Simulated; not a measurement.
# WSr2O6Rh, PBE0: a self-consistent calculation at fixed positions

Program: an electronic-structure code (development build), plane waves with its own PAW datasets. The cell is a known structure type with other elements put in, then strained and with its atoms displaced. It was generated, and needn't be a real material.

## Input

Lengths are in Å, energies in eV and positions fractional. Keys for the starting density, mixing and convergence are left out.

```yaml
crystal:
  lattice:
    - [-0.010719, 3.96509, 4.061854]
    - [4.052241, -0.07617, 4.127305]
    - [3.989297, 3.967595, -0.013225]
  atoms:
    - { symbol: W, position: [0.979708, 0.014487, 0.0272] }
    - { symbol: Sr, position: [0.27031, 0.223843, 0.26391] }
    - { symbol: Sr, position: [0.742566, 0.722327, 0.762236] }
    - { symbol: O, position: [0.725939, 0.242043, 0.254701] }
    - { symbol: O, position: [0.263251, 0.740527, 0.271103] }
    - { symbol: O, position: [0.263109, 0.779334, 0.726913] }
    - { symbol: O, position: [0.793949, 0.245701, 0.729497] }
    - { symbol: O, position: [0.256518, 0.237003, 0.778968] }
    - { symbol: O, position: [0.759994, 0.755838, 0.232723] }
    - { symbol: Rh, position: [0.50694, 0.533201, 0.481565] }
kpoints:
  mp_grid: { grid: [2, 2, 2], shift: [0, 0, 0] }
magnetization:
  spin_polarized: false
scf:
  occupations: { method: fermi_dirac }
hamiltonian:
  pseudopotentials: { kind: paw }
  xc: pbe0
basis:
  ecutwfc: 420
```

## Result

The hybrid ran on the mesh above. Its free energy and density were then corrected to a 4×4×4 mesh, by adding the change that a PBE run showed between the two meshes.

- Free energy: -27289.1756 eV per cell, -2728.9176 eV per atom (its zero depends on the PAW datasets)
- Valence electrons: 87
- k-points at the start of the run: 8
- Spin: not polarised

Electrons near each atom are the smooth valence density's integral over a sphere (radii in Å: W 1.40, Sr 1.40, O 0.95, Rh 1.40). The spheres may overlap, only waves up to 11 Å⁻¹ are summed, and the values aren't ionic charges.

| Atom | Electrons |
|---|---|
| W 1 | 12.92 |
| Sr 2 | 8.00 |
| Sr 3 | 7.98 |
| O 4 | 5.81 |
| O 5 | 5.80 |
| O 6 | 5.73 |
| O 7 | 5.74 |
| O 8 | 5.68 |
| O 9 | 5.78 |
| Rh 10 | 16.85 |

Long-wave Fourier components of the smooth valence density, as its integral over the cell times exp(-iG·r), in electrons:

| h k l | d, Å | Re | Im |
|---|---|---|---|
| 0 1 0 | 4.748 | -1.57 | 1.82 |
| 0 0 1 | 4.650 | -4.44 | -3.22 |
| 1 0 0 | 4.647 | -4.91 | 1.53 |
| 1 1 1 | 4.629 | -1.59 | 0.74 |
| 1 1 0 | 4.100 | 19.5 | -5.96 |
| 0 1 1 | 4.025 | 19.7 | -4.29 |
| 1 0 1 | 4.003 | 20.2 | 3.94 |
| 0 1 -1 | 2.892 | 16.3 | -2.54 |
| 1 2 1 | 2.891 | 16.3 | -3.20 |
| 1 -1 0 | 2.865 | 16.5 | 1.73 |
| 1 0 -1 | 2.855 | 16.2 | -0.42 |
| 2 1 1 | 2.837 | 16.5 | 2.46 |
| 1 1 2 | 2.813 | 16.1 | -2.93 |
| 1 2 0 | 2.489 | -1.04 | 3.68 |

This state isn't known to be the ground state.
